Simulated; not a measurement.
# BiCl2, a composed functional: a self-consistent calculation at fixed positions

Program: an electronic-structure code (development build), plane waves with its own PAW datasets. The system is an isolated atom, molecule or cluster in a periodic box.

## Input

Lengths are in Å, energies in eV and positions fractional. Keys for the starting density, mixing and convergence are left out.

```yaml
crystal:
  lattice:
    - [13.35305, 0.0, 0.0]
    - [0.0, 13.35305, 0.0]
    - [0.0, 0.0, 13.35305]
  atoms:
    - { symbol: Bi, position: [0.5, 0.5, 0.5] }
    - { symbol: Cl, position: [0.651559891, 0.5, 0.605141722] }
    - { symbol: Cl, position: [0.348440109, 0.5, 0.605141722] }
kpoints:
  mp_grid: { grid: [1, 1, 1], shift: [0, 0, 0] }
magnetization:
  spin_polarized: true
scf:
  occupations: { method: cold, width: 0.1574 }
hamiltonian:
  pseudopotentials: { kind: paw }
  xc: { exchange: pbe, correlation: pbe, exx: { coeff: 0.098 } }
basis:
  ecutwfc: 420
```

## Result

- Free energy: -14557.6806 eV per cell, -4852.5602 eV per atom (its zero depends on the PAW datasets)
- Valence electrons: 29
- k-points at the start of the run: 1
- Spin: collinear
- Total spin moment of the cell: about -1.0 μB

Electrons near each atom are the smooth valence density's integral over a sphere (radii in Å: Bi 1.40, Cl 1.28). The spheres may overlap, only waves up to 11 Å⁻¹ are summed, and the values aren't ionic charges. The spin moments are the program's own, from other spheres that don't overlap.

| Atom | Electrons | Spin moment, μB |
|---|---|---|
| Bi 1 | 12.70 | -0.20 |
| Cl 2 | 6.17 | -0.04 |
| Cl 3 | 6.17 | -0.04 |

Long-wave Fourier components of the smooth valence density, as its integral over the cell times exp(-iG·r), in electrons:

| h k l | d, Å | Re | Im |
|---|---|---|---|
| 0 0 1 | 13.353 | -25.0 | 8.55 |
| 0 1 0 | 13.353 | -27.9 | 0.00 |
| 1 0 0 | 13.353 | -22.1 | 0.00 |
| 0 1 1 | 9.442 | 24.1 | -8.22 |
| 0 1 -1 | 9.442 | 24.1 | 8.22 |
| 1 0 1 | 9.442 | 19.7 | -4.80 |
| 1 0 -1 | 9.442 | 19.7 | 4.80 |
| 1 1 0 | 9.442 | 21.3 | 0.00 |
| 1 -1 0 | 9.442 | 21.3 | 0.00 |
| 1 1 1 | 7.709 | -18.9 | 4.62 |
| 1 1 -1 | 7.709 | -18.9 | -4.62 |
| 1 -1 1 | 7.709 | -18.9 | 4.62 |
| 1 -1 -1 | 7.709 | -18.9 | -4.62 |
| 0 0 2 | 6.676 | 15.8 | -12.0 |

This state isn't known to be the ground state.
